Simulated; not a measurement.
# Co3NiZr2, r2SCANh: a self-consistent calculation at fixed positions

Program: an electronic-structure code (development build), plane waves with its own PAW datasets. The cell is a crystal's, with a point defect. It was generated, and needn't be a real material.

## Input

Lengths are in Å, energies in eV and positions fractional. Keys for the starting density, mixing and convergence are left out.

```yaml
crystal:
  lattice:
    - [-0.10175, 3.610936, 3.424397]
    - [3.409837, -0.023105, 3.345752]
    - [3.354247, 3.476701, 0.032484]
  atoms:
    - { symbol: Co, position: [0.654449, 0.626972, 0.619196] }
    - { symbol: Co, position: [0.12985, 0.596618, 0.610708] }
    - { symbol: Ni, position: [0.645206, 0.572162, 0.116237] }
    - { symbol: Co, position: [0.60794, 0.170038, 0.581964] }
    - { symbol: Zr, position: [0.962964, 0.980882, 0.097518] }
    - { symbol: Zr, position: [0.325436, 0.221807, 0.182511] }
kpoints:
  mp_grid: { grid: [3, 3, 3], shift: [0, 0, 0] }
magnetization:
  spin_polarized: false
scf:
  occupations: { method: fermi_dirac, width: 0.0178 }
hamiltonian:
  pseudopotentials: { kind: paw }
  xc: r2scanh
basis:
  ecutwfc: 500
```

## Result

The hybrid ran on the mesh above. Its free energy and density were then corrected to a 5×5×5 mesh, by adding the change that an r2SCAN run showed between the two meshes.

- Free energy: -29622.2834 eV per cell, -4937.0472 eV per atom (its zero depends on the PAW datasets)
- Valence electrons: 93
- k-points at the start of the run: 14
- Spin: not polarised

Electrons near each atom are the smooth valence density's integral over a sphere (radii in Å: Co 1.39, Ni 1.38, Zr 1.40). The spheres may overlap, only waves up to 11 Å⁻¹ are summed, and the values aren't ionic charges.

| Atom | Electrons |
|---|---|
| Co 1 | 17.24 |
| Co 2 | 17.11 |
| Ni 3 | 18.37 |
| Co 4 | 17.40 |
| Zr 5 | 10.42 |
| Zr 6 | 10.20 |

Long-wave Fourier components of the smooth valence density, as its integral over the cell times exp(-iG·r), in electrons:

| h k l | d, Å | Re | Im |
|---|---|---|---|
| 1 0 0 | 4.102 | -14.8 | 17.4 |
| 0 1 0 | 3.979 | -19.4 | 5.82 |
| 1 1 1 | 3.948 | -6.05 | -22.3 |
| 0 0 1 | 3.900 | -12.9 | 4.16 |
| 1 0 1 | 3.551 | 2.78 | -0.21 |
| 0 1 1 | 3.430 | -1.02 | -6.71 |
| 1 1 0 | 3.367 | 0.57 | 3.50 |
| 1 -1 0 | 2.524 | 8.93 | -11.8 |
| 2 1 1 | 2.483 | 10.3 | 3.75 |
| 1 0 -1 | 2.418 | 4.44 | -0.87 |
| 1 1 2 | 2.414 | 4.83 | 4.04 |
| 0 1 -1 | 2.406 | 8.50 | 4.77 |
| 1 2 1 | 2.388 | 6.62 | 15.8 |
| 2 0 1 | 2.174 | 15.4 | 18.2 |

This state isn't known to be the ground state.
